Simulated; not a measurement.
# TiCs2Cl6, PBE: a self-consistent calculation at fixed positions

Program: an electronic-structure code (development build), plane waves with its own PAW datasets. The cell is strained, with displaced atoms. It was generated, and needn't be a real material.

## Input

Lengths are in Å, energies in eV and positions fractional. Keys for the starting density, mixing and convergence are left out.

```yaml
crystal:
  lattice:
    - [0.169286, 5.104003, 5.042983]
    - [5.359568, 0.047657, 5.164612]
    - [5.305166, 5.171231, 0.102058]
  atoms:
    - { symbol: Ti, position: [0.980595, 0.00353, 0.00077] }
    - { symbol: Cs, position: [0.252837, 0.210139, 0.284275] }
    - { symbol: Cs, position: [0.736519, 0.741546, 0.745968] }
    - { symbol: Cl, position: [0.755569, 0.284665, 0.210858] }
    - { symbol: Cl, position: [0.218065, 0.80625, 0.191947] }
    - { symbol: Cl, position: [0.235068, 0.794458, 0.763582] }
    - { symbol: Cl, position: [0.780545, 0.237163, 0.737608] }
    - { symbol: Cl, position: [0.244845, 0.248002, 0.747599] }
    - { symbol: Cl, position: [0.745253, 0.797108, 0.242741] }
kpoints:
  mp_grid: { grid: [3, 3, 3], shift: [0.5, 0.0, 0.0] }
magnetization:
  spin_polarized: false
scf:
  occupations: { method: fermi_dirac, width: 0.0213 }
  lower_state_search: "off"
hamiltonian:
  pseudopotentials: { kind: paw }
  xc: pbe
basis:
  ecutwfc: 420
```

## Result

- Free energy: -20334.1981 eV per cell, -2259.3553 eV per atom (its zero depends on the PAW datasets)
- Energy extrapolated to zero smearing: -20334.1981 eV per cell
- Valence electrons: 72
- k-points at the start of the run: 14
- Spin: not polarised

Electrons near each atom are the smooth valence density's integral over a sphere (radii in Å: Ti 1.40, Cs 1.40, Cl 1.28). The spheres may overlap, only waves up to 11 Å⁻¹ are summed, and the values aren't ionic charges.

| Atom | Electrons |
|---|---|
| Ti 1 | 11.06 |
| Cs 2 | 6.70 |
| Cs 3 | 6.69 |
| Cl 4 | 6.18 |
| Cl 5 | 6.27 |
| Cl 6 | 6.24 |
| Cl 7 | 6.22 |
| Cl 8 | 6.19 |
| Cl 9 | 6.26 |

Long-wave Fourier components of the smooth valence density, as the integral over the cell of the density times exp(-iG·r), in electrons:

| h k l | d, Å | Re | Im |
|---|---|---|---|
| 1 1 1 | 6.051 | 15.7 | 0.68 |
| 0 1 0 | 5.979 | 16.0 | -0.97 |
| 0 0 1 | 5.894 | 12.3 | 0.76 |
| 1 0 0 | 5.794 | 12.3 | 1.19 |
| 0 1 1 | 5.243 | 9.05 | 0.65 |
| 1 0 1 | 5.113 | 9.94 | 1.40 |
| 1 1 0 | 5.049 | 8.92 | -3.84 |
| 1 2 1 | 3.719 | 8.78 | 7.55 |
| 1 1 2 | 3.702 | 8.57 | -1.87 |
| 1 -1 0 | 3.620 | 8.28 | -1.88 |
| 0 1 -1 | 3.601 | 7.88 | 3.37 |
| 2 1 1 | 3.584 | 7.68 | 1.44 |
| 1 0 -1 | 3.560 | 7.22 | 0.62 |
| 1 2 2 | 3.201 | 6.91 | 0.89 |

This state isn't known to be the ground state.
